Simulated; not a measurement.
# Cu2Sb2Ca, a composed functional: a self-consistent calculation at fixed positions

Program: an electronic-structure code (development build), plane waves with its own PAW datasets. The cell is a known structure type with other elements put in, at an estimated volume. It was generated, and needn't be a real material.

## Input

Lengths are in Å, energies in eV and positions fractional. Keys for the starting density, mixing and convergence are left out.

```yaml
crystal:
  lattice:
    - [2.186308, 3.786794, 0.0]
    - [-2.186308, 3.786794, 0.0]
    - [0.0, 0.0, 7.145357]
  atoms:
    - { symbol: Cu, position: [0.3333, 0.3334, 0.6297], spin: 1.0 }
    - { symbol: Cu, position: [0.6667, 0.6666, 0.3703], spin: 1.0 }
    - { symbol: Sb, position: [0.3333, 0.3334, 0.2387] }
    - { symbol: Sb, position: [0.6667, 0.6666, 0.7613] }
    - { symbol: Ca, position: [0.0, 0.0, 0.0] }
kpoints:
  mp_grid: { grid: [3, 3, 2], shift: [0, 0, 0] }
magnetization:
  spin_polarized: true
scf:
  occupations: { method: fermi_dirac }
hamiltonian:
  pseudopotentials: { kind: paw }
  xc:
    exchange: pbe
    correlation: pbe
    exx: { coeff: 0.41, omega: 0.198 }
basis:
  ecutwfc: 420
```

## Result

The hybrid ran on the mesh above. Its free energy and density were then corrected to a 5×5×3 mesh, by adding the change that a PBE run showed between the two meshes.

- Free energy: -28049.7356 eV per cell, -5609.9471 eV per atom (its zero depends on the PAW datasets)
- Valence electrons: 78
- k-points at the start of the run: 8
- Spin: collinear, with every site's spin moment under 0.01 μB

Electrons near each atom are the smooth valence density's integral over a sphere (radii in Å: Cu 1.40, Sb 1.40, Ca 1.40). The spheres may overlap, only waves up to 11 Å⁻¹ are summed, and the values aren't ionic charges.

| Atom | Electrons |
|---|---|
| Cu 1 | 18.40 |
| Cu 2 | 18.40 |
| Sb 3 | 13.13 |
| Sb 4 | 13.13 |
| Ca 5 | 8.46 |

Long-wave Fourier components of the smooth valence density, as its integral over the cell times exp(-iG·r), in electrons:

| h k l | d, Å | Re | Im |
|---|---|---|---|
| 0 0 1 | 7.145 | -14.1 | 0.00 |
| 0 1 0 | 3.787 | -19.9 | 0.00 |
| 1 0 0 | 3.787 | -19.9 | 0.00 |
| 1 1 0 | 3.787 | -19.9 | 0.00 |
| 0 0 2 | 3.573 | -15.5 | 0.00 |
| 0 1 1 | 3.346 | 18.4 | 0.00 |
| 0 1 -1 | 3.346 | 13.2 | 0.00 |
| 1 0 1 | 3.346 | 18.4 | 0.00 |
| 1 0 -1 | 3.346 | 13.2 | 0.00 |
| 1 1 1 | 3.346 | 13.2 | 0.00 |
| 1 1 -1 | 3.346 | 18.4 | 0.00 |
| 0 1 2 | 2.599 | -12.1 | 0.00 |
| 0 1 -2 | 2.599 | 38.9 | 0.00 |
| 1 0 2 | 2.599 | -12.1 | 0.00 |

This state isn't known to be the ground state.
